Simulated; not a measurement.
# KTe2Yb, PBE: a self-consistent calculation at fixed positions

Program: an electronic-structure code (development build), plane waves with its own PAW datasets. The cell is a known structure type with other elements put in, then strained and with its atoms displaced. It was generated, and needn't be a real material.

## Input

Lengths are in Å, energies in eV and positions fractional. Keys for the starting density, mixing and convergence are left out.

```yaml
crystal:
  lattice:
    - [2.110731, 3.878628, -0.033066]
    - [-2.226195, 3.945292, -0.051558]
    - [-2.15546, 1.252118, 8.046329]
  atoms:
    - { symbol: K, position: [0.527379, 0.913881, 0.498087] }
    - { symbol: Te, position: [0.130916, 0.510357, 0.783849] }
    - { symbol: Te, position: [0.715599, 0.57987, 0.213036] }
    - { symbol: Yb, position: [0.014065, 0.992807, 0.025977] }
kpoints:
  mp_grid: { grid: [5, 5, 3], shift: [0.0, 0.5, 0.5] }
magnetization:
  spin_polarized: false
scf:
  occupations: { method: fermi_dirac }
  lower_state_search: "off"
hamiltonian:
  pseudopotentials: { kind: paw }
  xc: pbe
basis:
  ecutwfc: 420
```

## Result

- Free energy: -29296.8398 eV per cell, -7324.2100 eV per atom (its zero depends on the PAW datasets)
- Energy extrapolated to zero smearing: -29296.7372 eV per cell
- Valence electrons: 65
- k-points at the start of the run: 38
- Spin: not polarised

Electrons near each atom are the smooth valence density's integral over a sphere (radii in Å: K 1.40, Te 1.40, Yb 1.40). The spheres may overlap, only waves up to 11 Å⁻¹ are summed, and the values aren't ionic charges.

| Atom | Electrons |
|---|---|
| K 1 | 7.90 |
| Te 2 | 14.16 |
| Te 3 | 14.29 |
| Yb 4 | 22.00 |

Long-wave Fourier components of the smooth valence density, as its integral over the cell times exp(-iG·r), in electrons:

| h k l | d, Å | Re | Im |
|---|---|---|---|
| 0 0 1 | 8.068 | 20.6 | -3.66 |
| 0 0 2 | 4.034 | 2.95 | -6.35 |
| 1 1 0 | 3.873 | 2.40 | -5.17 |
| 0 1 1 | 3.783 | 13.1 | -5.28 |
| 1 0 0 | 3.698 | 17.5 | 2.11 |
| 1 1 1 | 3.698 | 2.37 | -5.97 |
| 0 1 0 | 3.679 | 2.50 | 9.93 |
| 1 0 -1 | 3.580 | 6.56 | -8.47 |
| 1 1 -1 | 3.316 | 37.6 | 6.87 |
| 0 1 2 | 3.218 | 39.7 | -6.96 |
| 1 0 1 | 3.179 | 39.0 | 4.31 |
| 0 1 -1 | 3.034 | 3.95 | 3.18 |
| 1 1 2 | 3.011 | 11.4 | -7.71 |
| 1 0 -2 | 2.967 | 0.06 | -0.65 |

This state isn't known to be the ground state.
